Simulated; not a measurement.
# Cl6Ge2, PBE: a self-consistent calculation at fixed positions

Program: an electronic-structure code (development build), plane waves with its own PAW datasets. The cell is a known structure type with other elements put in, then strained and with its atoms displaced. It was generated, and needn't be a real material.

## Input

Lengths are in Å, energies in eV and positions fractional. Keys for the starting density, mixing and convergence are left out.

```yaml
crystal:
  lattice:
    - [3.060452, 4.020398, 0.091673]
    - [3.007513, -3.98188, -0.032342]
    - [-0.073944, -0.112454, -7.591589]
  atoms:
    - { symbol: Cl, position: [0.094794, 0.905506, 0.020097] }
    - { symbol: Cl, position: [0.860586, 0.116264, 0.530952] }
    - { symbol: Cl, position: [0.581439, 0.428409, 0.79402] }
    - { symbol: Cl, position: [0.423112, 0.573215, 0.265754] }
    - { symbol: Cl, position: [0.244713, 0.762865, 0.679261] }
    - { symbol: Cl, position: [0.771856, 0.234587, 0.19255] }
    - { symbol: Ge, position: [0.341177, 0.660131, 0.935599] }
    - { symbol: Ge, position: [0.646383, 0.350935, 0.430726] }
kpoints:
  mp_grid: { grid: [4, 4, 3], shift: [0.0, 0.0, 0.0] }
magnetization:
  spin_polarized: false
scf:
  occupations: { method: fermi_dirac }
  lower_state_search: "off"
hamiltonian:
  pseudopotentials: { kind: paw }
  xc: pbe
basis:
  ecutwfc: 420
```

## Result

- Free energy: -15067.1268 eV per cell, -1883.3908 eV per atom (its zero depends on the PAW datasets)
- Energy extrapolated to zero smearing: -15067.1150 eV per cell
- Valence electrons: 70
- k-points at the start of the run: 26
- Spin: not polarised

Electrons near each atom are the smooth valence density's integral over a sphere (radii in Å: Cl 1.28, Ge 1.40). The spheres may overlap, only waves up to 11 Å⁻¹ are summed, and the values aren't ionic charges.

| Atom | Electrons |
|---|---|
| Cl 1 | 6.33 |
| Cl 2 | 6.48 |
| Cl 3 | 6.25 |
| Cl 4 | 6.28 |
| Cl 5 | 6.36 |
| Cl 6 | 6.39 |
| Ge 7 | 13.34 |
| Ge 8 | 13.70 |

Long-wave Fourier components of the smooth valence density, as its integral over the cell times exp(-iG·r), in electrons:

| h k l | d, Å | Re | Im |
|---|---|---|---|
| 0 0 1 | 7.588 | 0.88 | -0.33 |
| 1 0 0 | 4.863 | -14.0 | 0.71 |
| 0 1 0 | 4.805 | -13.4 | -0.09 |
| 1 0 -1 | 4.159 | -9.77 | -18.5 |
| 0 1 1 | 4.065 | -10.9 | 18.5 |
| 0 1 -1 | 4.054 | 11.3 | 17.2 |
| 1 0 1 | 4.033 | 11.5 | -17.8 |
| 1 -1 0 | 3.999 | -9.85 | 0.19 |
| 0 0 2 | 3.794 | 8.01 | 9.67 |
| 1 -1 -1 | 3.583 | 2.21 | 9.24 |
| 1 -1 1 | 3.495 | 0.03 | 7.75 |
| 1 0 -2 | 3.042 | 3.33 | 12.1 |
| 1 1 0 | 3.033 | 40.8 | 0.14 |
| 0 1 2 | 2.982 | 3.75 | -11.8 |

This state isn't known to be the ground state.
